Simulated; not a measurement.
# In2Sb2, PBE0: a self-consistent calculation at fixed positions

Program: an electronic-structure code (development build), plane waves with its own PAW datasets. The cell is strained, with displaced atoms. It was generated, and needn't be a real material.

## Input

Lengths are in Å, energies in eV and positions fractional. Keys for the starting density, mixing and convergence are left out.

```yaml
crystal:
  lattice:
    - [5.596827, 0.01247, 0.004149]
    - [0.012958, 5.804953, -0.019476]
    - [0.002264, -0.010228, 3.037737]
  atoms:
    - { symbol: In, position: [0.019294, 0.981363, 0.982538] }
    - { symbol: In, position: [0.045822, 0.465284, 0.968686] }
    - { symbol: Sb, position: [0.51448, 0.964082, 0.232615] }
    - { symbol: Sb, position: [0.553652, 0.544231, 0.226212] }
kpoints:
  mp_grid: { grid: [2, 2, 5], shift: [0, 0, 0] }
magnetization:
  spin_polarized: false
scf:
  occupations: { method: cold, width: 0.0198 }
hamiltonian:
  pseudopotentials: { kind: paw }
  xc: pbe0
basis:
  ecutwfc: 420
```

## Result

The hybrid ran on the mesh above. Its free energy and density were then corrected to a 3×3×6 mesh, by adding the change that a PBE run showed between the two meshes.

- Free energy: -24176.4604 eV per cell, -6044.1151 eV per atom (its zero depends on the PAW datasets)
- Valence electrons: 56
- k-points at the start of the run: 12
- Spin: not polarised

Electrons near each atom are the smooth valence density's integral over a sphere (radii in Å: In 1.40, Sb 1.40). The spheres may overlap, only waves up to 11 Å⁻¹ are summed, and the values aren't ionic charges.

| Atom | Electrons |
|---|---|
| In 1 | 11.53 |
| In 2 | 11.51 |
| Sb 3 | 13.32 |
| Sb 4 | 13.31 |

Long-wave Fourier components of the smooth valence density, as its integral over the cell times exp(-iG·r), in electrons:

| h k l | d, Å | Re | Im |
|---|---|---|---|
| 0 1 0 | 5.805 | 0.35 | 5.19 |
| 1 0 0 | 5.597 | -3.19 | 0.90 |
| 1 1 0 | 4.038 | -1.86 | -7.08 |
| 1 -1 0 | 4.020 | 1.42 | 5.02 |
| 0 0 1 | 3.038 | 17.4 | -15.5 |
| 0 2 0 | 2.902 | 28.7 | 3.99 |
| 2 0 0 | 2.798 | 27.5 | -12.3 |
| 0 1 -1 | 2.699 | -4.30 | 0.57 |
| 0 1 1 | 2.684 | 4.09 | -0.81 |
| 1 0 1 | 2.671 | 14.9 | 15.2 |
| 1 0 -1 | 2.668 | 7.23 | -19.7 |
| 1 2 0 | 2.581 | 0.72 | 5.01 |
| 1 -2 0 | 2.572 | -3.29 | -4.21 |
| 2 1 0 | 2.525 | 3.52 | 7.91 |

This state isn't known to be the ground state.
